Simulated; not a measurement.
# As2Ni2Ca, PBE: a self-consistent calculation at fixed positions

Program: an electronic-structure code (development build), plane waves with its own PAW datasets. The cell is disordered. It was generated, and needn't be a real material.

## Input

Lengths are in Å, energies in eV and positions fractional. Keys for the starting density, mixing and convergence are left out.

```yaml
crystal:
  lattice:
    - [3.796946, -0.381292, -0.505186]
    - [0.218337, 4.47083, 0.16655]
    - [-1.237923, -0.154299, 4.741092]
  atoms:
    - { symbol: As, position: [0.618702, 0.900793, 0.950425] }
    - { symbol: As, position: [0.080028, 0.039553, 0.567732] }
    - { symbol: Ni, position: [0.160274, 0.510223, 0.813887] }
    - { symbol: Ni, position: [0.216045, 0.122337, 0.140574] }
    - { symbol: Ca, position: [0.491794, 0.638711, 0.42666] }
kpoints:
  mp_grid: { grid: [5, 4, 4], shift: [0.5, 0.5, 0.5] }
magnetization:
  spin_polarized: false
scf:
  occupations: { method: fermi_dirac }
  lower_state_search: "off"
hamiltonian:
  pseudopotentials: { kind: paw }
  xc: pbe
basis:
  ecutwfc: 420
```

## Result

- Free energy: -23208.0192 eV per cell, -4641.6038 eV per atom (its zero depends on the PAW datasets)
- Energy extrapolated to zero smearing: -23207.9635 eV per cell
- Valence electrons: 76
- k-points at the start of the run: 40
- Spin: not polarised

Electrons near each atom are the smooth valence density's integral over a sphere (radii in Å: As 1.40, Ni 1.38, Ca 1.40). The spheres may overlap, only waves up to 11 Å⁻¹ are summed, and the values aren't ionic charges.

| Atom | Electrons |
|---|---|
| As 1 | 14.51 |
| As 2 | 14.45 |
| Ni 3 | 17.84 |
| Ni 4 | 18.02 |
| Ca 5 | 8.94 |

Long-wave Fourier components of the smooth valence density, as its integral over the cell times exp(-iG·r), in electrons:

| h k l | d, Å | Re | Im |
|---|---|---|---|
| 0 0 1 | 4.547 | 9.99 | 7.88 |
| 0 1 0 | 4.470 | 12.7 | -0.09 |
| 1 0 0 | 3.565 | 5.98 | -24.9 |
| 1 0 -1 | 3.515 | -5.85 | -10.7 |
| 0 1 -1 | 3.238 | 10.4 | 10.5 |
| 0 1 1 | 3.140 | -4.01 | -14.0 |
| 1 -1 0 | 2.877 | 14.1 | 14.9 |
| 1 -1 -1 | 2.816 | 6.27 | 20.7 |
| 1 1 -1 | 2.713 | -6.53 | 9.74 |
| 1 1 0 | 2.705 | -11.9 | -8.65 |
| 1 0 1 | 2.403 | -4.53 | 5.19 |
| 1 0 -2 | 2.358 | 2.61 | 21.6 |
| 0 0 2 | 2.273 | 4.27 | -1.10 |
| 0 2 0 | 2.235 | 20.6 | -13.2 |

This state isn't known to be the ground state.
